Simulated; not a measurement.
# Ga2O6La2, a composed functional: a self-consistent calculation at fixed positions

Program: an electronic-structure code (development build), plane waves with its own PAW datasets. The cell matches entry 1521187 of the Crystallography Open Database, at 0.998 times its volume per atom.

## Input

Lengths are in Å, energies in eV and positions fractional. Keys for the starting density, mixing and convergence are left out.

```yaml
crystal:
  lattice:
    - [2.77000265, 1.59926437, 4.47526164]
    - [-2.77000265, 1.59926437, 4.47526164]
    - [0.0, -3.19851875, 4.47526164]
  atoms:
    - { symbol: Ga, position: [0.0, 0.0, 0.0] }
    - { symbol: Ga, position: [0.5, 0.5, 0.5] }
    - { symbol: O, position: [0.8048, 0.6952, 0.25] }
    - { symbol: O, position: [0.25, 0.8048, 0.6952] }
    - { symbol: O, position: [0.6952, 0.25, 0.8048] }
    - { symbol: O, position: [0.1952, 0.3048, 0.75] }
    - { symbol: O, position: [0.75, 0.1952, 0.3048] }
    - { symbol: O, position: [0.3048, 0.75, 0.1952] }
    - { symbol: La, position: [0.25, 0.25, 0.25] }
    - { symbol: La, position: [0.75, 0.75, 0.75] }
kpoints:
  mp_grid: { grid: [4, 4, 4], shift: [0.5, 0.5, 0.5] }
magnetization:
  spin_polarized: false
scf:
  occupations: { method: fermi_dirac }
hamiltonian:
  pseudopotentials: { kind: paw }
  xc:
    exchange: { pbe: { weight: 1.0, kappa: 0.468, mu: 0.1687 } }
    correlation: { pbe: 1.0 }
basis:
  ecutwfc: 420
```

## Result

- Free energy: -23274.8739 eV per cell, -2327.4874 eV per atom (its zero depends on the PAW datasets)
- Energy extrapolated to zero smearing: -23274.8739 eV per cell
- Valence electrons: 84
- k-points at the start of the run: 10
- Spin: not polarised

Electrons near each atom are the smooth valence density's integral over a sphere (radii in Å: Ga 1.40, O 0.95, La 1.40). The spheres may overlap, only waves up to 11 Å⁻¹ are summed, and the values aren't ionic charges.

| Atom | Electrons |
|---|---|
| Ga 1 | 13.09 |
| Ga 2 | 13.09 |
| O 3 | 5.71 |
| O 4 | 5.71 |
| O 5 | 5.71 |
| O 6 | 5.71 |
| O 7 | 5.71 |
| O 8 | 5.71 |
| La 9 | 8.16 |
| La 10 | 8.16 |

Long-wave Fourier components of the smooth valence density, as its integral over the cell times exp(-iG·r), in electrons:

| h k l | d, Å | Re | Im |
|---|---|---|---|
| 1 1 0 | 3.903 | 17.7 | 0.00 |
| 0 1 1 | 3.903 | 17.7 | 0.00 |
| 1 0 1 | 3.903 | 17.7 | 0.00 |
| 0 1 -1 | 2.770 | 14.6 | 0.00 |
| 1 0 -1 | 2.770 | 14.6 | 0.00 |
| 1 -1 0 | 2.770 | 14.6 | 0.00 |
| 1 1 2 | 2.750 | 16.5 | 0.00 |
| 1 2 1 | 2.750 | 16.5 | 0.00 |
| 2 1 1 | 2.750 | 16.5 | 0.00 |
| 0 1 2 | 2.355 | 9.74 | 0.00 |
| 0 2 1 | 2.355 | -9.74 | 0.00 |
| 1 0 2 | 2.355 | -9.74 | 0.00 |
| 1 2 0 | 2.355 | 9.74 | 0.00 |
| 2 1 0 | 2.355 | -9.74 | 0.00 |

This state isn't known to be the ground state.
